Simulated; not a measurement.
# Ni2F8Cu2, a composed functional: a self-consistent calculation at fixed positions

Program: an electronic-structure code (development build), plane waves with its own PAW datasets. The cell is a slab in vacuum. It was generated, and needn't be a real material.

## Input

Lengths are in Å, energies in eV and positions fractional. Keys for the starting density, mixing and convergence are left out.

```yaml
crystal:
  lattice:
    - [6.202713, 0.0, 0.0]
    - [-1.737833, 5.941141, 0.0]
    - [0.0, 0.0, 15.685407]
  atoms:
    - { symbol: Ni, position: [0.59199, 0.065622, 0.17199], spin: 2.0 }
    - { symbol: Ni, position: [0.106711, 0.635514, 0.165608], spin: 2.0 }
    - { symbol: F, position: [0.371598, 0.121075, 0.04935], spin: 0.0 }
    - { symbol: F, position: [0.705738, 0.457731, 0.105744], spin: 0.0 }
    - { symbol: F, position: [0.020168, 0.817085, 0.035045], spin: 0.0 }
    - { symbol: F, position: [0.220425, 0.962472, 0.193472], spin: 0.0 }
    - { symbol: F, position: [0.92313, 0.230736, 0.196155], spin: 0.0 }
    - { symbol: F, position: [0.791843, 0.051727, 0.030206], spin: 0.0 }
    - { symbol: F, position: [0.448206, 0.69659, 0.124069], spin: 0.0 }
    - { symbol: F, position: [0.136325, 0.351119, 0.030087], spin: 0.0 }
    - { symbol: Cu, position: [0.086235, 0.087094, 0.041996], spin: 1.0 }
    - { symbol: Cu, position: [0.567051, 0.57786, 0.041603], spin: 1.0 }
kpoints:
  mp_grid: { grid: [3, 3, 1], shift: [0.5, 0.5, 0.0] }
magnetization:
  spin_polarized: true
scf:
  occupations: { method: gaussian, width: 0.0668 }
hamiltonian:
  pseudopotentials: { kind: paw }
  xc: { exchange: rpbe, correlation: pbe }
basis:
  ecutwfc: 420
```

## Result

- Free energy: -31423.1452 eV per cell, -2618.5954 eV per atom (its zero depends on the PAW datasets)
- Energy extrapolated to zero smearing: -31423.1370 eV per cell
- Valence electrons: 130
- k-points at the start of the run: 5
- Spin: collinear
- Total spin moment of the cell: about 4.0 μB

Electrons near each atom are the smooth valence density's integral over a sphere (radii in Å: Ni 1.38, F 0.96, Cu 1.40). The spheres may overlap, only waves up to 11 Å⁻¹ are summed, and the values aren't ionic charges. The spin moments are the program's own, from other spheres that don't overlap.

| Atom | Electrons | Spin moment, μB |
|---|---|---|
| Ni 1 | 16.71 | 1.43 |
| Ni 2 | 16.76 | 1.40 |
| F 3 | 6.72 | 0.01 |
| F 4 | 6.81 | 0.11 |
| F 5 | 6.82 | 0.02 |
| F 6 | 6.65 | 0.07 |
| F 7 | 6.62 | 0.06 |
| F 8 | 6.67 | 0.00 |
| F 9 | 6.74 | 0.12 |
| F 10 | 6.85 | 0.00 |
| Cu 11 | 21.71 | -0.02 |
| Cu 12 | 19.54 | 0.44 |

Long-wave Fourier components of the smooth valence density, as its integral over the cell times exp(-iG·r), in electrons:

| h k l | d, Å | Re | Im |
|---|---|---|---|
| 0 0 1 | 15.685 | 95.7 | -69.2 |
| 0 0 2 | 7.843 | 29.0 | -81.0 |
| 1 0 0 | 5.953 | 5.39 | -6.47 |
| 0 1 0 | 5.941 | 12.4 | -1.84 |
| 1 0 1 | 5.566 | 0.06 | -5.51 |
| 1 0 -1 | 5.566 | 7.08 | -3.18 |
| 0 1 1 | 5.556 | 8.04 | -9.73 |
| 0 1 -1 | 5.556 | 5.00 | 5.52 |
| 0 0 3 | 5.229 | -6.36 | -43.1 |
| 1 -1 0 | 4.959 | 2.78 | 0.66 |
| 1 0 2 | 4.742 | -0.95 | 1.09 |
| 1 0 -2 | 4.742 | 5.21 | -2.62 |
| 0 1 2 | 4.736 | 1.23 | -8.12 |
| 0 1 -2 | 4.736 | -5.36 | -0.66 |

This state isn't known to be the ground state.
